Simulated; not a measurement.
# HgCl2, r2SCAN: a self-consistent calculation at fixed positions

Program: an electronic-structure code (development build), plane waves with its own PAW datasets. The cell is a known structure type with other elements put in, then strained and with its atoms displaced. It was generated, and needn't be a real material.

## Input

Lengths are in Å, energies in eV and positions fractional. Keys for the starting density, mixing and convergence are left out.

```yaml
crystal:
  lattice:
    - [0.005458, 3.356903, 3.346407]
    - [3.350188, 0.001539, 3.350326]
    - [3.351464, 3.362097, 0.000264]
  atoms:
    - { symbol: Hg, position: [0.050015, 0.005999, 0.975955] }
    - { symbol: Cl, position: [0.27008, 0.264243, 0.227409] }
    - { symbol: Cl, position: [0.74817, 0.745768, 0.74194] }
kpoints:
  mp_grid: { grid: [5, 5, 5], shift: [0.0, 0.0, 0.0] }
magnetization:
  spin_polarized: false
scf:
  occupations: { method: fermi_dirac }
  lower_state_search: "off"
hamiltonian:
  pseudopotentials: { kind: paw }
  xc: r2scan
basis:
  ecutwfc: 500
```

## Result

- Free energy: -15996.4529 eV per cell, -5332.1510 eV per atom (its zero depends on the PAW datasets)
- Energy extrapolated to zero smearing: -15996.4500 eV per cell
- Valence electrons: 34
- k-points at the start of the run: 63
- Spin: not polarised

Electrons near each atom are the smooth valence density's integral over a sphere (radii in Å: Hg 1.40, Cl 1.28). The spheres may overlap, only waves up to 11 Å⁻¹ are summed, and the values aren't ionic charges.

| Atom | Electrons |
|---|---|
| Hg 1 | 18.23 |
| Cl 2 | 6.16 |
| Cl 3 | 6.16 |

Long-wave Fourier components of the smooth valence density, as the integral over the cell of the density times exp(-iG·r), in electrons:

| h k l | d, Å | Re | Im |
|---|---|---|---|
| 1 1 1 | 3.873 | 15.2 | -2.92 |
| 0 0 1 | 3.873 | 15.0 | 2.25 |
| 0 1 0 | 3.871 | 14.2 | -0.54 |
| 1 0 0 | 3.865 | 13.3 | -4.50 |
| 1 0 1 | 3.359 | 5.27 | -2.53 |
| 1 1 0 | 3.348 | 4.71 | -3.97 |
| 0 1 1 | 3.348 | 5.37 | 1.01 |
| 1 1 2 | 2.374 | 14.4 | -0.03 |
| 0 1 -1 | 2.373 | 14.2 | -2.44 |
| 2 1 1 | 2.370 | 13.1 | -5.12 |
| 1 2 1 | 2.369 | 14.1 | -2.46 |
| 1 -1 0 | 2.369 | 14.1 | -2.83 |
| 1 0 -1 | 2.366 | 13.3 | -5.14 |
| 1 0 2 | 2.026 | 7.96 | -0.10 |

This state isn't known to be the ground state.
